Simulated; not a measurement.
# Pd5CdI, PBE: a self-consistent calculation at fixed positions

Program: an electronic-structure code (development build), plane waves with its own PAW datasets. The cell is a crystal's, with a point defect. It was generated, and needn't be a real material.

## Input

Lengths are in Å, energies in eV and positions fractional. Keys for the starting density, mixing and convergence are left out.

```yaml
crystal:
  lattice:
    - [4.286373, -0.089596, -0.010914]
    - [-0.089596, 4.197426, -0.065768]
    - [-0.019168, -0.115513, 7.580854]
  atoms:
    - { symbol: Pd, position: [0.520035, 0.998198, 0.72397] }
    - { symbol: Pd, position: [0.993398, 0.489865, 0.717411] }
    - { symbol: Pd, position: [0.498934, 0.989667, 0.27366] }
    - { symbol: Pd, position: [0.990478, 0.519247, 0.270462] }
    - { symbol: Pd, position: [0.002669, 0.011631, 0.991331] }
    - { symbol: Cd, position: [0.516543, 0.470089, 0.004468] }
    - { symbol: I, position: [0.007911, 0.002248, 0.494987] }
kpoints:
  mp_grid: { grid: [4, 4, 3], shift: [0.5, 0.0, 0.5] }
magnetization:
  spin_polarized: false
scf:
  occupations: { method: fermi_dirac }
  lower_state_search: "off"
hamiltonian:
  pseudopotentials: { kind: paw }
  xc: pbe
basis:
  ecutwfc: 420
```

## Result

- Free energy: -50631.8717 eV per cell, -7233.1245 eV per atom (its zero depends on the PAW datasets)
- Energy extrapolated to zero smearing: -50631.8069 eV per cell
- Valence electrons: 127
- k-points at the start of the run: 24
- Spin: not polarised

Electrons near each atom are the smooth valence density's integral over a sphere (radii in Å: Pd 1.40, Cd 1.40, I 1.40). The spheres may overlap, only waves up to 11 Å⁻¹ are summed, and the values aren't ionic charges.

| Atom | Electrons |
|---|---|
| Pd 1 | 17.18 |
| Pd 2 | 17.22 |
| Pd 3 | 17.20 |
| Pd 4 | 17.23 |
| Pd 5 | 17.09 |
| Cd 6 | 18.72 |
| I 7 | 15.21 |

Long-wave Fourier components of the smooth valence density, as its integral over the cell times exp(-iG·r), in electrons:

| h k l | d, Å | Re | Im |
|---|---|---|---|
| 0 0 1 | 7.578 | 9.22 | -0.34 |
| 1 0 0 | 4.283 | 11.0 | 3.99 |
| 0 1 0 | 4.193 | 11.1 | -2.33 |
| 0 0 2 | 3.789 | -10.8 | -0.98 |
| 1 0 -1 | 3.739 | -12.2 | 0.69 |
| 1 0 1 | 3.719 | -15.1 | 2.22 |
| 0 1 -1 | 3.718 | -16.1 | -4.73 |
| 0 1 1 | 3.622 | -9.65 | -2.93 |
| 1 -1 0 | 3.062 | -12.0 | -3.18 |
| 1 1 0 | 2.935 | -11.2 | -0.55 |
| 1 -1 1 | 2.857 | 17.8 | -2.87 |
| 0 1 -2 | 2.856 | 8.48 | -8.69 |
| 1 0 -2 | 2.847 | 7.31 | -2.86 |
| 1 0 2 | 2.829 | 8.49 | -0.43 |

This state isn't known to be the ground state.
